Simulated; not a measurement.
# LaSi6, r2SCAN: a self-consistent calculation at fixed positions

Program: an electronic-structure code (development build), plane waves with its own PAW datasets. The cell is a known structure type with other elements put in, then strained and with its atoms displaced. It was generated, and needn't be a real material.

## Input

Lengths are in Å, energies in eV and positions fractional. Keys for the starting density, mixing and convergence are left out.

```yaml
crystal:
  lattice:
    - [5.113019, 0.004886, -0.041184]
    - [0.004886, 4.946483, 0.023253]
    - [-0.041184, 0.023253, 5.061429]
  atoms:
    - { symbol: La, position: [0.992776, 0.99605, 0.993531] }
    - { symbol: Si, position: [0.195545, 0.501664, 0.491435] }
    - { symbol: Si, position: [0.511094, 0.198564, 0.493961] }
    - { symbol: Si, position: [0.804395, 0.500518, 0.483059] }
    - { symbol: Si, position: [0.49669, 0.801119, 0.499707] }
    - { symbol: Si, position: [0.499301, 0.493834, 0.203582] }
    - { symbol: Si, position: [0.498343, 0.50736, 0.800426] }
kpoints:
  mp_grid: { grid: [4, 4, 4], shift: [0.0, 0.0, 0.5] }
magnetization:
  spin_polarized: false
scf:
  occupations: { method: fermi_dirac }
  lower_state_search: "off"
hamiltonian:
  pseudopotentials: { kind: paw }
  xc: r2scan
basis:
  ecutwfc: 500
```

## Result

- Free energy: -10088.6580 eV per cell, -1441.2369 eV per atom (its zero depends on the PAW datasets)
- Energy extrapolated to zero smearing: -10088.5940 eV per cell
- Valence electrons: 35
- k-points at the start of the run: 32
- Spin: not polarised

Electrons near each atom are the smooth valence density's integral over a sphere (radii in Å: La 1.40, Si 1.40). The spheres may overlap, only waves up to 11 Å⁻¹ are summed, and the values aren't ionic charges.

| Atom | Electrons |
|---|---|
| La 1 | 8.07 |
| Si 2 | 4.60 |
| Si 3 | 4.74 |
| Si 4 | 4.64 |
| Si 5 | 4.76 |
| Si 6 | 4.77 |
| Si 7 | 4.53 |

Long-wave Fourier components of the smooth valence density, as its integral over the cell times exp(-iG·r), in electrons:

| h k l | d, Å | Re | Im |
|---|---|---|---|
| 1 0 0 | 5.112 | -1.50 | 0.44 |
| 0 0 1 | 5.061 | -1.66 | -0.27 |
| 0 1 0 | 4.946 | -1.55 | 0.24 |
| 1 0 -1 | 3.626 | 6.33 | -0.05 |
| 1 0 1 | 3.568 | 6.40 | 0.35 |
| 1 1 0 | 3.558 | 6.38 | 0.41 |
| 0 1 1 | 3.554 | 6.07 | 0.59 |
| 1 -1 0 | 3.551 | 6.04 | 0.17 |
| 0 1 -1 | 3.521 | 6.42 | -0.37 |
| 1 -1 -1 | 2.932 | 5.96 | -0.14 |
| 1 1 -1 | 2.917 | 5.41 | 0.06 |
| 1 1 1 | 2.905 | 5.46 | 0.44 |
| 1 -1 1 | 2.883 | 5.32 | 0.26 |
| 2 0 0 | 2.556 | 4.73 | 0.22 |

This state isn't known to be the ground state.
